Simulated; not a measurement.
# Ce3Ga, a composed functional: a self-consistent calculation at fixed positions

Program: an electronic-structure code (development build), plane waves with its own PAW datasets. The cell matches entry 1525487 of the Crystallography Open Database, at 1.022 times its volume per atom.

## Input

Lengths are in Å, energies in eV and positions fractional. Keys for the starting density, mixing and convergence are left out.

```yaml
crystal:
  lattice:
    - [5.43860036, 0.0, 0.0]
    - [0.0, 5.43860036, 0.0]
    - [0.0, 0.0, 5.43860036]
  atoms:
    - { symbol: Ce, position: [0.0, 0.5, 0.5] }
    - { symbol: Ce, position: [0.5, 0.0, 0.5] }
    - { symbol: Ce, position: [0.5, 0.5, 0.0] }
    - { symbol: Ga, position: [0.0, 0.0, 0.0] }
kpoints:
  mp_grid: { grid: [4, 4, 4], shift: [0.5, 0.5, 0.5] }
magnetization:
  spin_polarized: false
scf:
  occupations: { method: methfessel_paxton, width: 0.0226 }
  lower_state_search: "off"
hamiltonian:
  pseudopotentials: { kind: paw }
  xc:
    exchange: { pbe: { weight: 1.0, kappa: 0.881, mu: 0.2104 } }
    correlation: pbe
basis:
  ecutwfc: 420
```

## Result

- Free energy: -23481.1899 eV per cell, -5870.2975 eV per atom (its zero depends on the PAW datasets)
- Energy extrapolated to zero smearing: -23481.1894 eV per cell
- Valence electrons: 49
- k-points at the start of the run: 4
- Spin: not polarised

Electrons near each atom are the smooth valence density's integral over a sphere (radii in Å: Ce 1.40, Ga 1.40). The spheres may overlap, only waves up to 11 Å⁻¹ are summed, and the values aren't ionic charges.

| Atom | Electrons |
|---|---|
| Ce 1 | 9.22 |
| Ce 2 | 9.22 |
| Ce 3 | 9.22 |
| Ga 4 | 11.64 |

Long-wave Fourier components of the smooth valence density, as its integral over the cell times exp(-iG·r), in electrons:

| h k l | d, Å | Re | Im |
|---|---|---|---|
| 0 0 1 | 5.439 | 2.84 | 0.00 |
| 0 1 0 | 5.439 | 2.84 | 0.00 |
| 1 0 0 | 5.439 | 2.84 | 0.00 |
| 0 1 1 | 3.846 | 3.93 | 0.00 |
| 0 1 -1 | 3.846 | 3.93 | 0.00 |
| 1 0 1 | 3.846 | 3.93 | 0.00 |
| 1 0 -1 | 3.846 | 3.93 | 0.00 |
| 1 1 0 | 3.846 | 3.93 | 0.00 |
| 1 -1 0 | 3.846 | 3.93 | 0.00 |
| 1 1 1 | 3.140 | 23.8 | 0.00 |
| 1 1 -1 | 3.140 | 23.8 | 0.00 |
| 1 -1 1 | 3.140 | 23.8 | 0.00 |
| 1 -1 -1 | 3.140 | 23.8 | 0.00 |
| 0 0 2 | 2.719 | 19.9 | 0.00 |

This state isn't known to be the ground state.
